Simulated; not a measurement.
# O6WSr2Ga, r2SCAN: a self-consistent calculation at fixed positions

Program: an electronic-structure code (development build), plane waves with its own PAW datasets. The cell is a known structure type with other elements put in, at an estimated volume. It was generated, and needn't be a real material.

## Input

Lengths are in Å, energies in eV and positions fractional. Keys for the starting density, mixing and convergence are left out.

```yaml
crystal:
  lattice:
    - [0.0, 5.639617, 0.0]
    - [5.639617, 0.0, 0.0]
    - [2.819809, 2.819809, -4.015301]
  atoms:
    - { symbol: O, position: [0.227, 0.289, 0.0] }
    - { symbol: O, position: [0.289, 0.773, 0.0] }
    - { symbol: O, position: [0.773, 0.711, 0.0] }
    - { symbol: O, position: [0.711, 0.227, 0.0] }
    - { symbol: O, position: [0.255, 0.255, 0.49] }
    - { symbol: O, position: [0.745, 0.745, 0.51] }
    - { symbol: W, position: [0.5, 0.5, 0.0] }
    - { symbol: Sr, position: [0.75, 0.25, 0.5] }
    - { symbol: Sr, position: [0.25, 0.75, 0.5] }
    - { symbol: Ga, position: [0.0, 0.0, 0.0] }
kpoints:
  mp_grid: { grid: [4, 4, 5], shift: [0.0, 0.0, 0.0] }
magnetization:
  spin_polarized: false
scf:
  occupations: { method: gaussian, width: 0.1753 }
  lower_state_search: "off"
hamiltonian:
  pseudopotentials: { kind: paw }
  xc: r2scan
basis:
  ecutwfc: 500
```

## Result

- Free energy: -24719.8613 eV per cell, -2471.9861 eV per atom (its zero depends on the PAW datasets)
- Energy extrapolated to zero smearing: -24719.8096 eV per cell
- Valence electrons: 83
- k-points at the start of the run: 42
- Spin: not polarised

Electrons near each atom are the smooth valence density's integral over a sphere (radii in Å: O 0.95, W 1.40, Sr 1.40, Ga 1.40). The spheres may overlap, only waves up to 11 Å⁻¹ are summed, and the values aren't ionic charges.

| Atom | Electrons |
|---|---|
| O 1 | 5.78 |
| O 2 | 5.78 |
| O 3 | 5.78 |
| O 4 | 5.78 |
| O 5 | 5.77 |
| O 6 | 5.77 |
| W 7 | 13.27 |
| Sr 8 | 8.01 |
| Sr 9 | 8.01 |
| Ga 10 | 12.31 |

Long-wave Fourier components of the smooth valence density, as its integral over the cell times exp(-iG·r), in electrons:

| h k l | d, Å | Re | Im |
|---|---|---|---|
| 0 1 0 | 4.615 | -0.85 | 0.00 |
| 0 1 1 | 4.615 | -0.85 | 0.00 |
| 1 0 0 | 4.615 | -0.85 | 0.00 |
| 1 0 1 | 4.615 | -0.85 | 0.00 |
| 0 0 1 | 4.015 | 17.6 | 0.00 |
| 1 1 1 | 3.988 | 16.8 | 0.00 |
| 1 -1 0 | 3.988 | 16.8 | 0.00 |
| 1 1 0 | 2.829 | 14.6 | 0.00 |
| 1 1 2 | 2.829 | 14.6 | 0.00 |
| 1 -1 1 | 2.829 | 14.6 | 0.00 |
| 1 -1 -1 | 2.829 | 14.6 | 0.00 |
| 0 2 1 | 2.820 | 16.6 | 0.00 |
| 2 0 1 | 2.820 | 16.6 | 0.00 |
| 0 1 2 | 2.418 | 2.46 | 0.00 |

This state isn't known to be the ground state.
